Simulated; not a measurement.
# S4Br4Sb4, r2SCAN: a self-consistent calculation at fixed positions

Program: an electronic-structure code (development build), plane waves with its own PAW datasets. The cell is a known structure type with other elements put in, at an estimated volume, with no exact symmetry. It was generated, and needn't be a real material.

## Input

Lengths are in Å, energies in eV and positions fractional. Keys for the starting density, mixing and convergence are left out.

```yaml
crystal:
  lattice:
    - [8.20484198, 0.0003993, -0.00046255]
    - [0.00047244, 9.69768961, -0.00192928]
    - [-0.00022238, -0.00078575, 3.95103072]
  atoms:
    - { symbol: S, position: [0.832686, 0.101602, 0.282497] }
    - { symbol: S, position: [0.18145, 0.938672, 0.754777] }
    - { symbol: S, position: [0.331173, 0.412249, 0.235808] }
    - { symbol: S, position: [0.685076, 0.594048, 0.726006] }
    - { symbol: Br, position: [0.501344, 0.839215, 0.211047] }
    - { symbol: Br, position: [0.484066, 0.176186, 0.722839] }
    - { symbol: Br, position: [0.02571, 0.643826, 0.288597] }
    - { symbol: Br, position: [0.992782, 0.346003, 0.731173] }
    - { symbol: Sb, position: [0.106626, 0.134278, 0.290488] }
    - { symbol: Sb, position: [0.861623, 0.843414, 0.778479] }
    - { symbol: Sb, position: [0.632592, 0.325699, 0.279454] }
    - { symbol: Sb, position: [0.383722, 0.666175, 0.768024] }
kpoints:
  mp_grid: { grid: [3, 2, 5], shift: [0.0, 0.0, 0.5] }
magnetization:
  spin_polarized: false
scf:
  occupations: { method: fermi_dirac }
  lower_state_search: "off"
hamiltonian:
  pseudopotentials: { kind: paw }
  xc: r2scan
basis:
  ecutwfc: 500
```

## Result

- Free energy: -40793.0020 eV per cell, -3399.4168 eV per atom (its zero depends on the PAW datasets)
- Energy extrapolated to zero smearing: -40792.9943 eV per cell
- Valence electrons: 112
- k-points at the start of the run: 16
- Spin: not polarised

Electrons near each atom are the smooth valence density's integral over a sphere (radii in Å: S 1.32, Br 1.40, Sb 1.40). The spheres may overlap, only waves up to 11 Å⁻¹ are summed, and the values aren't ionic charges.

| Atom | Electrons |
|---|---|
| S 1 | 5.40 |
| S 2 | 5.19 |
| S 3 | 5.13 |
| S 4 | 5.19 |
| Br 5 | 6.12 |
| Br 6 | 6.11 |
| Br 7 | 5.97 |
| Br 8 | 6.05 |
| Sb 9 | 12.98 |
| Sb 10 | 12.65 |
| Sb 11 | 12.81 |
| Sb 12 | 12.79 |

Long-wave Fourier components of the smooth valence density, as the integral over the cell of the density times exp(-iG·r), in electrons:

| h k l | d, Å | Re | Im |
|---|---|---|---|
| 0 1 0 | 9.698 | 2.41 | -0.76 |
| 1 0 0 | 8.205 | 0.34 | 1.61 |
| 1 1 0 | 6.264 | 16.9 | -2.38 |
| 1 -1 0 | 6.263 | 13.8 | 1.28 |
| 0 2 0 | 4.849 | -18.3 | -2.48 |
| 1 2 0 | 4.175 | -9.41 | -7.34 |
| 1 -2 0 | 4.174 | 22.8 | -2.35 |
| 2 0 0 | 4.102 | 8.52 | 0.78 |
| 0 0 1 | 3.951 | -3.59 | 0.44 |
| 2 1 0 | 3.778 | -25.9 | -3.07 |
| 2 -1 0 | 3.778 | 25.4 | 0.81 |
| 0 1 -1 | 3.659 | 27.6 | 8.07 |
| 0 1 1 | 3.659 | -27.0 | 5.96 |
| 1 0 -1 | 3.560 | -2.25 | 1.44 |

This state isn't known to be the ground state.
